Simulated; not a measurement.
# BiAg4Ga2, PBE: a self-consistent calculation at fixed positions

Program: an electronic-structure code (development build), plane waves with its own PAW datasets. The cell is a known structure type with other elements put in, at an estimated volume. It was generated, and needn't be a real material.

## Input

Lengths are in Å, energies in eV and positions fractional. Keys for the starting density, mixing and convergence are left out.

```yaml
crystal:
  lattice:
    - [2.254111, 3.904228, 0.0]
    - [-2.254111, 3.904228, 0.0]
    - [0.0, -2.602819, 7.85393]
  atoms:
    - { symbol: Bi, position: [0.0, 0.0, 0.0] }
    - { symbol: Ag, position: [0.14196, 0.14196, 0.42588] }
    - { symbol: Ag, position: [0.85804, 0.85804, 0.57412] }
    - { symbol: Ag, position: [0.43411, 0.43411, 0.30233] }
    - { symbol: Ag, position: [0.56589, 0.56589, 0.69767] }
    - { symbol: Ga, position: [0.25634, 0.25634, 0.76902] }
    - { symbol: Ga, position: [0.74366, 0.74366, 0.23098] }
kpoints:
  mp_grid: { grid: [5, 5, 3], shift: [0.0, 0.0, 0.5] }
magnetization:
  spin_polarized: false
scf:
  occupations: { method: fermi_dirac }
  lower_state_search: "off"
hamiltonian:
  pseudopotentials: { kind: paw }
  xc: pbe
basis:
  ecutwfc: 420
```

## Result

- Free energy: -50324.1628 eV per cell, -7189.1661 eV per atom (its zero depends on the PAW datasets)
- Energy extrapolated to zero smearing: -50324.1143 eV per cell
- Valence electrons: 117
- k-points at the start of the run: 24
- Spin: not polarised

Electrons near each atom are the smooth valence density's integral over a sphere (radii in Å: Bi 1.40, Ag 1.40, Ga 1.40). The spheres may overlap, only waves up to 11 Å⁻¹ are summed, and the values aren't ionic charges.

| Atom | Electrons |
|---|---|
| Bi 1 | 12.76 |
| Ag 2 | 18.15 |
| Ag 3 | 18.15 |
| Ag 4 | 18.14 |
| Ag 5 | 18.14 |
| Ga 6 | 11.96 |
| Ga 7 | 11.96 |

Long-wave Fourier components of the smooth valence density, as its integral over the cell times exp(-iG·r), in electrons:

| h k l | d, Å | Re | Im |
|---|---|---|---|
| 0 0 1 | 7.854 | -26.9 | 0.00 |
| 0 0 2 | 3.927 | -15.7 | 0.00 |
| 0 1 0 | 3.852 | 0.59 | 0.00 |
| 1 0 0 | 3.852 | 0.59 | 0.00 |
| 1 1 -1 | 3.852 | 0.59 | 0.00 |
| 0 1 -1 | 3.706 | 2.90 | 0.00 |
| 1 0 -1 | 3.706 | 2.90 | 0.00 |
| 1 1 0 | 3.706 | 2.91 | 0.00 |
| 0 1 1 | 3.254 | 0.64 | 0.00 |
| 1 0 1 | 3.254 | 0.64 | 0.00 |
| 1 1 -2 | 3.254 | 0.63 | 0.00 |
| 0 1 -2 | 3.006 | 10.1 | 0.00 |
| 1 0 -2 | 3.006 | 10.1 | 0.00 |
| 1 1 1 | 3.006 | 10.1 | 0.00 |

This state isn't known to be the ground state.
